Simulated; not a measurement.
# Sn4Pr2Ni4, a composed functional: a self-consistent calculation at fixed positions

Program: an electronic-structure code (development build), plane waves with its own PAW datasets. The cell is strained, with displaced atoms. It was generated, and needn't be a real material.

## Input

Lengths are in Å, energies in eV and positions fractional. Keys for the starting density, mixing and convergence are left out.

```yaml
crystal:
  lattice:
    - [-2.254293, 6.823855, 5.073783]
    - [4.448974, -0.03765, 0.023321]
    - [2.178992, 2.172861, -4.973235]
  atoms:
    - { symbol: Sn, position: [0.192714, 0.321067, 0.468027] }
    - { symbol: Sn, position: [0.678313, 0.354518, 0.902741] }
    - { symbol: Sn, position: [0.306026, 0.614869, 0.067798] }
    - { symbol: Sn, position: [0.82107, 0.650653, 0.57161] }
    - { symbol: Pr, position: [0.001414, 0.041845, 0.025858] }
    - { symbol: Pr, position: [0.514204, 0.098543, 0.488661] }
    - { symbol: Ni, position: [0.379183, 0.294366, 0.875642] }
    - { symbol: Ni, position: [0.861972, 0.226788, 0.366957] }
    - { symbol: Ni, position: [0.136498, 0.808706, 0.629302] }
    - { symbol: Ni, position: [0.613306, 0.697034, 0.100633] }
kpoints:
  mp_grid: { grid: [2, 5, 4], shift: [0.0, 0.0, 0.0] }
magnetization:
  spin_polarized: false
scf:
  occupations: { method: fermi_dirac }
  lower_state_search: standard
hamiltonian:
  pseudopotentials: { kind: paw }
  xc: { exchange: r2scan, correlation: pbe }
basis:
  ecutwfc: 500
```

## Result

- Free energy: -61425.7398 eV per cell, -6142.5740 eV per atom (its zero depends on the PAW datasets)
- Energy extrapolated to zero smearing: -61425.3854 eV per cell
- Valence electrons: 154
- k-points at the start of the run: 22
- Spin: not polarised

Electrons near each atom are the smooth valence density's integral over a sphere (radii in Å: Sn 1.40, Pr 1.40, Ni 1.38). The spheres may overlap, only waves up to 11 Å⁻¹ are summed, and the values aren't ionic charges.

| Atom | Electrons |
|---|---|
| Sn 1 | 12.78 |
| Sn 2 | 12.71 |
| Sn 3 | 12.59 |
| Sn 4 | 12.62 |
| Pr 5 | 10.34 |
| Pr 6 | 10.42 |
| Ni 7 | 17.77 |
| Ni 8 | 17.63 |
| Ni 9 | 17.96 |
| Ni 10 | 17.62 |

Long-wave Fourier components of the smooth valence density, as its integral over the cell times exp(-iG·r), in electrons:

| h k l | d, Å | Re | Im |
|---|---|---|---|
| 1 0 0 | 8.276 | -3.06 | -0.52 |
| 0 0 1 | 5.304 | 0.74 | 3.92 |
| 1 0 -1 | 5.009 | -45.6 | 1.56 |
| 2 0 0 | 4.138 | -14.2 | -1.67 |
| 0 1 0 | 4.082 | -11.7 | -10.1 |
| 1 0 1 | 4.068 | -14.1 | -1.88 |
| 1 -1 -1 | 4.049 | -15.2 | 7.67 |
| 1 -1 0 | 3.936 | 13.5 | -5.27 |
| 0 1 1 | 3.871 | -14.9 | 3.70 |
| 2 0 -1 | 3.692 | 1.72 | 2.82 |
| 2 -1 -1 | 3.441 | -8.11 | 2.89 |
| 1 1 0 | 3.436 | 14.2 | 0.83 |
| 2 -1 0 | 3.190 | -10.4 | -2.79 |
| 1 1 1 | 3.136 | -8.26 | -4.08 |

This state isn't known to be the ground state.
